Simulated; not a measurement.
# TeSi6, PBE with spin-orbit coupling: a self-consistent calculation at fixed positions

Program: an electronic-structure code (development build), plane waves with its own PAW datasets. The cell is a known structure type with other elements put in, at an estimated volume. It was generated, and needn't be a real material.

## Input

Lengths are in Å, energies in eV and positions fractional. Keys for the starting density, mixing and convergence are left out.

```yaml
crystal:
  lattice:
    - [5.099395, 0.0, 0.0]
    - [0.0, 5.099395, 0.0]
    - [0.0, 0.0, 5.099395]
  atoms:
    - { symbol: Te, position: [0.0, 0.0, 0.0] }
    - { symbol: Si, position: [0.19853, 0.5, 0.5] }
    - { symbol: Si, position: [0.5, 0.19853, 0.5] }
    - { symbol: Si, position: [0.80147, 0.5, 0.5] }
    - { symbol: Si, position: [0.5, 0.80147, 0.5] }
    - { symbol: Si, position: [0.5, 0.5, 0.19853] }
    - { symbol: Si, position: [0.5, 0.5, 0.80147] }
kpoints:
  mp_grid: { grid: [4, 4, 4], shift: [0.5, 0.5, 0.5] }
magnetization:
  noncollinear: true
  spin_orbit: true
scf:
  occupations: { method: cold, width: 0.0243 }
hamiltonian:
  pseudopotentials: { kind: paw_fr }
  xc: pbe
basis:
  ecutwfc: 420
```

## Result

- Free energy: -10786.7641 eV per cell, -1540.9663 eV per atom (its zero depends on the PAW datasets)
- Energy extrapolated to zero smearing: -10786.7631 eV per cell
- Valence electrons: 40
- k-points at the start of the run: 4
- Spin: spinor wavefunctions, with every site's spin moment under 0.01 μB

Electrons near each atom are the smooth valence density's integral over a sphere (radii in Å: Te 1.40, Si 1.40). The spheres may overlap, only waves up to 11 Å⁻¹ are summed, and the values aren't ionic charges.

| Atom | Electrons |
|---|---|
| Te 1 | 13.96 |
| Si 2 | 4.44 |
| Si 3 | 4.44 |
| Si 4 | 4.44 |
| Si 5 | 4.44 |
| Si 6 | 4.44 |
| Si 7 | 4.44 |

Long-wave Fourier components of the smooth valence density, as its integral over the cell times exp(-iG·r), in electrons:

| h k l | d, Å | Re | Im |
|---|---|---|---|
| 0 0 1 | 5.099 | 4.40 | 0.00 |
| 0 1 0 | 5.099 | 4.40 | 0.00 |
| 1 0 0 | 5.099 | 4.40 | 0.00 |
| 0 1 1 | 3.606 | 12.2 | 0.00 |
| 0 1 -1 | 3.606 | 12.2 | 0.00 |
| 1 0 1 | 3.606 | 12.2 | 0.00 |
| 1 0 -1 | 3.606 | 12.2 | 0.00 |
| 1 1 0 | 3.606 | 12.2 | 0.00 |
| 1 -1 0 | 3.606 | 12.2 | 0.00 |
| 1 1 1 | 2.944 | 10.9 | 0.00 |
| 1 1 -1 | 2.944 | 10.9 | 0.00 |
| 1 -1 1 | 2.944 | 10.9 | 0.00 |
| 1 -1 -1 | 2.944 | 10.9 | 0.00 |
| 0 0 2 | 2.550 | 9.66 | 0.00 |

This state isn't known to be the ground state.
